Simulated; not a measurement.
# GaMn3N, HSE06: a self-consistent calculation at fixed positions

Program: an electronic-structure code (development build), plane waves with its own PAW datasets. The cell is strained, with displaced atoms. It was generated, and needn't be a real material.

## Input

Lengths are in Å, energies in eV and positions fractional. Keys for the starting density, mixing and convergence are left out.

```yaml
crystal:
  lattice:
    - [3.940965, -0.019026, 0.031886]
    - [-0.019026, 3.983906, 0.080091]
    - [0.031886, 0.080091, 4.098428]
  atoms:
    - { symbol: Ga, position: [0.98809, 0.042569, 0.968809], spin: 0.0 }
    - { symbol: Mn, position: [0.962525, 0.47525, 0.5546], spin: 4.5 }
    - { symbol: Mn, position: [0.509784, 0.982464, 0.511488], spin: 4.5 }
    - { symbol: Mn, position: [0.514742, 0.549934, 0.065449], spin: 4.5 }
    - { symbol: "N", position: [0.485014, 0.488967, 0.473076], spin: 0.0 }
kpoints:
  mp_grid: { grid: [5, 5, 5], shift: [0, 0, 0] }
magnetization:
  spin_polarized: true
scf:
  occupations: { method: fermi_dirac, width: 0.0231 }
hamiltonian:
  pseudopotentials: { kind: paw }
  xc: hse06
basis:
  ecutwfc: 420
```

## Result

- Free energy: -15861.2254 eV per cell, -3172.2451 eV per atom (its zero depends on the PAW datasets)
- Energy extrapolated to zero smearing: -15861.2239 eV per cell
- Valence electrons: 63
- k-points at the start of the run: 63
- Spin: collinear
- Total spin moment of the cell: about 4.0 μB

Electrons near each atom are the smooth valence density's integral over a sphere (radii in Å: Ga 1.40, Mn 1.40, N 1.02). The spheres may overlap, only waves up to 11 Å⁻¹ are summed, and the values aren't ionic charges. The spin moments are the program's own, from other spheres that don't overlap.

| Atom | Electrons | Spin moment, μB |
|---|---|---|
| Ga 1 | 12.20 | -0.04 |
| Mn 2 | 14.75 | 3.36 |
| Mn 3 | 14.66 | 3.47 |
| Mn 4 | 15.07 | -2.94 |
| N 5 | 5.32 | -0.03 |

Long-wave Fourier components of the smooth valence density, as the integral over the cell of the density times exp(-iG·r), in electrons:

| h k l | d, Å | Re | Im |
|---|---|---|---|
| 0 0 1 | 4.096 | -5.97 | 1.46 |
| 0 1 0 | 3.981 | -5.25 | 0.12 |
| 1 0 0 | 3.940 | -5.78 | 5.04 |
| 0 1 1 | 2.913 | 4.44 | 4.66 |
| 1 0 1 | 2.863 | 2.88 | 7.89 |
| 1 0 -1 | 2.817 | 4.14 | -9.82 |
| 1 -1 0 | 2.815 | 1.45 | 6.14 |
| 0 1 -1 | 2.800 | 0.07 | -2.27 |
| 1 1 0 | 2.787 | 1.77 | -9.36 |
| 1 1 1 | 2.347 | 28.5 | -7.00 |
| 1 -1 -1 | 2.338 | 28.5 | 9.37 |
| 1 -1 1 | 2.302 | 28.9 | -2.52 |
| 1 1 -1 | 2.263 | 27.4 | 3.87 |
| 0 0 2 | 2.048 | 27.3 | -8.16 |

This state isn't known to be the ground state.
